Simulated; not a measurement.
# Sr2ZnMoN6, r2SCAN: a self-consistent calculation at fixed positions

Program: an electronic-structure code (development build), plane waves with its own PAW datasets. The cell is a known structure type with other elements put in, then strained and with its atoms displaced. It was generated, and needn't be a real material.

## Input

Lengths are in Å, energies in eV and positions fractional. Keys for the starting density, mixing and convergence are left out.

```yaml
crystal:
  lattice:
    - [-0.012707, 5.495397, -0.011758]
    - [5.535066, -0.012707, 0.000323]
    - [2.760948, 2.749748, -3.983121]
  atoms:
    - { symbol: Sr, position: [0.76662, 0.298033, 0.477684] }
    - { symbol: Sr, position: [0.247597, 0.728211, 0.489115] }
    - { symbol: Zn, position: [0.028351, 0.016084, 0.964571] }
    - { symbol: Mo, position: [0.499293, 0.476243, 0.043705] }
    - { symbol: "N", position: [0.221582, 0.192774, 0.516675] }
    - { symbol: "N", position: [0.723769, 0.741181, 0.517267] }
    - { symbol: "N", position: [0.246668, 0.193391, 0.065722] }
    - { symbol: "N", position: [0.217799, 0.750098, 0.00331] }
    - { symbol: "N", position: [0.725423, 0.776192, 0.000402] }
    - { symbol: "N", position: [0.75276, 0.276945, 0.041525] }
kpoints:
  mp_grid: { grid: [4, 4, 5], shift: [0.5, 0.5, 0.5] }
magnetization:
  spin_polarized: false
scf:
  occupations: { method: fermi_dirac }
  lower_state_search: "off"
hamiltonian:
  pseudopotentials: { kind: paw }
  xc: r2scan
basis:
  ecutwfc: 500
```

## Result

- Free energy: -17708.3685 eV per cell, -1770.8368 eV per atom (its zero depends on the PAW datasets)
- Energy extrapolated to zero smearing: -17708.2318 eV per cell
- Valence electrons: 76
- k-points at the start of the run: 40
- Spin: not polarised

Electrons near each atom are the smooth valence density's integral over a sphere (radii in Å: Sr 1.40, Zn 1.40, Mo 1.40, N 1.02). The spheres may overlap, only waves up to 11 Å⁻¹ are summed, and the values aren't ionic charges.

| Atom | Electrons |
|---|---|
| Sr 1 | 8.17 |
| Sr 2 | 8.17 |
| Zn 3 | 12.74 |
| Mo 4 | 13.86 |
| N 5 | 4.94 |
| N 6 | 4.63 |
| N 7 | 4.74 |
| N 8 | 4.76 |
| N 9 | 4.82 |
| N 10 | 4.97 |

Long-wave Fourier components of the smooth valence density, as its integral over the cell times exp(-iG·r), in electrons:

| h k l | d, Å | Re | Im |
|---|---|---|---|
| 0 1 0 | 4.544 | -0.53 | -1.75 |
| 0 1 1 | 4.543 | -0.48 | 2.75 |
| 1 0 1 | 4.530 | -0.77 | 3.40 |
| 1 0 0 | 4.512 | 0.68 | -1.78 |
| 0 0 1 | 3.977 | 13.9 | -3.74 |
| 1 -1 0 | 3.909 | 14.4 | -4.34 |
| 1 1 1 | 3.891 | 14.2 | -0.10 |
| 1 -1 1 | 2.792 | 15.3 | -1.05 |
| 1 1 2 | 2.785 | 15.8 | -1.93 |
| 1 -1 -1 | 2.784 | 16.8 | -3.24 |
| 1 1 0 | 2.777 | 16.9 | -5.64 |
| 0 2 1 | 2.768 | 16.6 | 3.73 |
| 2 0 1 | 2.748 | 17.0 | -1.40 |
| 1 0 2 | 2.392 | 1.56 | 5.35 |

This state isn't known to be the ground state.
